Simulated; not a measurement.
# Al3Y3Ge2Co, a composed functional: a self-consistent calculation at fixed positions

Program: an electronic-structure code (development build), plane waves with its own PAW datasets. The cell is a known structure type with other elements put in, then strained and with its atoms displaced. It was generated, and needn't be a real material.

## Input

Lengths are in Å, energies in eV and positions fractional. Keys for the starting density, mixing and convergence are left out.

```yaml
crystal:
  lattice:
    - [6.885501, -0.084314, 0.028109]
    - [-0.084314, 6.874686, -0.000877]
    - [0.016815, -0.000525, 4.030919]
  atoms:
    - { symbol: Al, position: [0.229769, 0.014022, 0.507919] }
    - { symbol: Al, position: [0.781349, 0.770291, 0.483809] }
    - { symbol: Al, position: [0.005022, 0.232878, 0.501573] }
    - { symbol: "Y", position: [0.598461, 0.993943, 0.998039] }
    - { symbol: "Y", position: [0.407387, 0.394688, 0.001587] }
    - { symbol: "Y", position: [0.997396, 0.607951, 0.979973] }
    - { symbol: Ge, position: [0.332257, 0.66814, 0.492409] }
    - { symbol: Ge, position: [0.671171, 0.333902, 0.510916] }
    - { symbol: Co, position: [0.006869, 0.002928, 0.998741] }
kpoints:
  mp_grid: { grid: [2, 2, 3], shift: [0, 0, 0] }
magnetization:
  spin_polarized: false
scf:
  occupations: { method: methfessel_paxton, width: 0.0159 }
hamiltonian:
  pseudopotentials: { kind: paw }
  xc: { exchange: pbe, correlation: pbe, exx: { coeff: 0.296 } }
basis:
  ecutwfc: 420
```

## Result

The hybrid ran on the mesh above. Its free energy and density were then corrected to a 3×3×5 mesh, by adding the change that a PBE run showed between the two meshes.

- Free energy: -26883.0296 eV per cell, -2987.0033 eV per atom (its zero depends on the PAW datasets)
- Valence electrons: 87
- k-points at the start of the run: 8
- Spin: not polarised

Electrons near each atom are the smooth valence density's integral over a sphere (radii in Å: Al 1.40, Y 1.40, Ge 1.40, Co 1.39). The spheres may overlap, only waves up to 11 Å⁻¹ are summed, and the values aren't ionic charges.

| Atom | Electrons |
|---|---|
| Al 1 | 2.32 |
| Al 2 | 2.11 |
| Al 3 | 2.31 |
| Y 4 | 8.89 |
| Y 5 | 8.98 |
| Y 6 | 8.94 |
| Ge 7 | 12.98 |
| Ge 8 | 13.05 |
| Co 9 | 16.66 |

Long-wave Fourier components of the smooth valence density, as its integral over the cell times exp(-iG·r), in electrons:

| h k l | d, Å | Re | Im |
|---|---|---|---|
| 1 0 0 | 6.884 | 0.44 | -0.20 |
| 0 1 0 | 6.873 | 0.66 | 0.09 |
| 1 -1 0 | 4.925 | 0.59 | -1.31 |
| 1 1 0 | 4.805 | 27.4 | 12.5 |
| 0 0 1 | 4.031 | 9.08 | 1.20 |
| 1 0 1 | 3.491 | 17.7 | 0.48 |
| 0 1 -1 | 3.477 | 18.9 | 0.56 |
| 0 1 1 | 3.477 | 20.2 | -0.32 |
| 1 0 -1 | 3.466 | 19.7 | -1.07 |
| 2 0 0 | 3.442 | 11.9 | -0.85 |
| 0 2 0 | 3.437 | 10.8 | -0.07 |
| 1 -1 1 | 3.128 | 20.8 | -1.58 |
| 1 -1 -1 | 3.110 | 17.9 | -0.20 |
| 2 -1 0 | 3.108 | 25.2 | -11.6 |

This state isn't known to be the ground state.
